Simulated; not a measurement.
# BaAu, PBE: a self-consistent calculation at fixed positions

Program: an electronic-structure code (development build), plane waves with its own PAW datasets. The cell is a crystal's, with a point defect. It was generated, and needn't be a real material.

## Input

Lengths are in Å, energies in eV and positions fractional. Keys for the starting density, mixing and convergence are left out.

```yaml
crystal:
  lattice:
    - [-0.004082, 4.186337, 0.024687]
    - [4.210766, -0.004082, 0.025146]
    - [2.05787, 2.046485, -7.575312]
  atoms:
    - { symbol: Ba, position: [0.623836, 0.610295, 0.747877] }
    - { symbol: Au, position: [0.967346, 0.995568, 0.998353] }
kpoints:
  mp_grid: { grid: [5, 5, 3], shift: [0.5, 0.0, 0.5] }
magnetization:
  spin_polarized: false
scf:
  occupations: { method: fermi_dirac }
  lower_state_search: "off"
hamiltonian:
  pseudopotentials: { kind: paw }
  xc: pbe
basis:
  ecutwfc: 420
```

## Result

- Free energy: -19098.9299 eV per cell, -9549.4649 eV per atom (its zero depends on the PAW datasets)
- Energy extrapolated to zero smearing: -19098.8971 eV per cell
- Valence electrons: 29
- k-points at the start of the run: 38
- Spin: not polarised

Electrons near each atom are the smooth valence density's integral over a sphere (radii in Å: Ba 1.40, Au 1.40). The spheres may overlap, only waves up to 11 Å⁻¹ are summed, and the values aren't ionic charges.

| Atom | Electrons |
|---|---|
| Ba 1 | 7.30 |
| Au 2 | 17.70 |

Long-wave Fourier components of the smooth valence density, as its integral over the cell times exp(-iG·r), in electrons:

| h k l | d, Å | Re | Im |
|---|---|---|---|
| 0 0 1 | 7.599 | 17.6 | 8.23 |
| 0 1 0 | 4.070 | 10.5 | 3.64 |
| 1 0 0 | 4.048 | 10.5 | 6.49 |
| 0 1 1 | 4.045 | 11.2 | -3.38 |
| 1 0 1 | 4.024 | 10.6 | -0.49 |
| 0 0 2 | 3.800 | 8.95 | 0.33 |
| 0 1 -1 | 3.257 | 15.1 | 3.12 |
| 1 0 -1 | 3.246 | 15.1 | 5.09 |
| 0 1 2 | 3.219 | 15.5 | -1.69 |
| 1 0 2 | 3.208 | 14.9 | 0.28 |
| 1 -1 0 | 2.972 | 14.8 | 1.78 |
| 1 1 1 | 2.966 | 14.6 | 3.18 |
| 1 1 0 | 2.779 | 10.9 | -0.47 |
| 1 -1 1 | 2.768 | 10.8 | 5.00 |

This state isn't known to be the ground state.
